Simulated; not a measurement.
# S2Fe, a composed functional: a self-consistent calculation at fixed positions

Program: an electronic-structure code (development build), plane waves with its own PAW datasets. The cell is a known structure type with other elements put in, at an estimated volume. It was generated, and needn't be a real material.

## Input

Lengths are in Å, energies in eV and positions fractional. Keys for the starting density, mixing and convergence are left out.

```yaml
crystal:
  lattice:
    - [1.640221, 2.840943, 0.0]
    - [-1.640221, 2.840943, 0.0]
    - [0.0, 0.0, 4.863991]
  atoms:
    - { symbol: S, position: [0.3333, 0.3334, 0.2738] }
    - { symbol: S, position: [0.6667, 0.6666, 0.7262] }
    - { symbol: Fe, position: [0.0, 0.0, 0.0], spin: 4.0 }
kpoints:
  mp_grid: { grid: [6, 6, 4], shift: [0, 0, 0] }
magnetization:
  spin_polarized: true
scf:
  occupations: { method: fermi_dirac }
hamiltonian:
  pseudopotentials: { kind: paw }
  xc:
    exchange: pbe
    correlation: pbe
    exx: { coeff: 0.229, omega: 0.262 }
basis:
  ecutwfc: 420
```

## Result

- Free energy: -6284.4724 eV per cell, -2094.8241 eV per atom (its zero depends on the PAW datasets)
- Energy extrapolated to zero smearing: -6284.4574 eV per cell
- Valence electrons: 28
- k-points at the start of the run: 47
- Spin: collinear
- Total spin moment of the cell: about 2.1 μB

Electrons near each atom are the smooth valence density's integral over a sphere (radii in Å: S 1.32, Fe 1.40). The spheres may overlap, only waves up to 11 Å⁻¹ are summed, and the values aren't ionic charges. The spin moments are the program's own, from other spheres that don't overlap.

| Atom | Electrons | Spin moment, μB |
|---|---|---|
| S 1 | 5.37 | -0.19 |
| S 2 | 5.37 | -0.19 |
| Fe 3 | 15.99 | 2.53 |

Long-wave Fourier components of the smooth valence density, as its integral over the cell times exp(-iG·r), in electrons:

| h k l | d, Å | Re | Im |
|---|---|---|---|
| 0 0 1 | 4.864 | 12.5 | 0.00 |
| 0 1 0 | 2.841 | 8.67 | 0.00 |
| 1 0 0 | 2.841 | 8.71 | 0.00 |
| 1 1 0 | 2.841 | 8.68 | 0.00 |
| 0 1 1 | 2.453 | 7.29 | 0.00 |
| 0 1 -1 | 2.453 | 13.0 | 0.00 |
| 1 0 1 | 2.453 | 7.32 | 0.00 |
| 1 0 -1 | 2.453 | 13.1 | 0.00 |
| 1 1 1 | 2.453 | 13.0 | 0.00 |
| 1 1 -1 | 2.453 | 7.29 | 0.00 |
| 0 0 2 | 2.432 | 6.65 | 0.00 |
| 0 1 2 | 1.847 | 8.36 | 0.00 |
| 0 1 -2 | 1.847 | 7.88 | 0.00 |
| 1 0 2 | 1.847 | 8.37 | 0.00 |

This state isn't known to be the ground state.
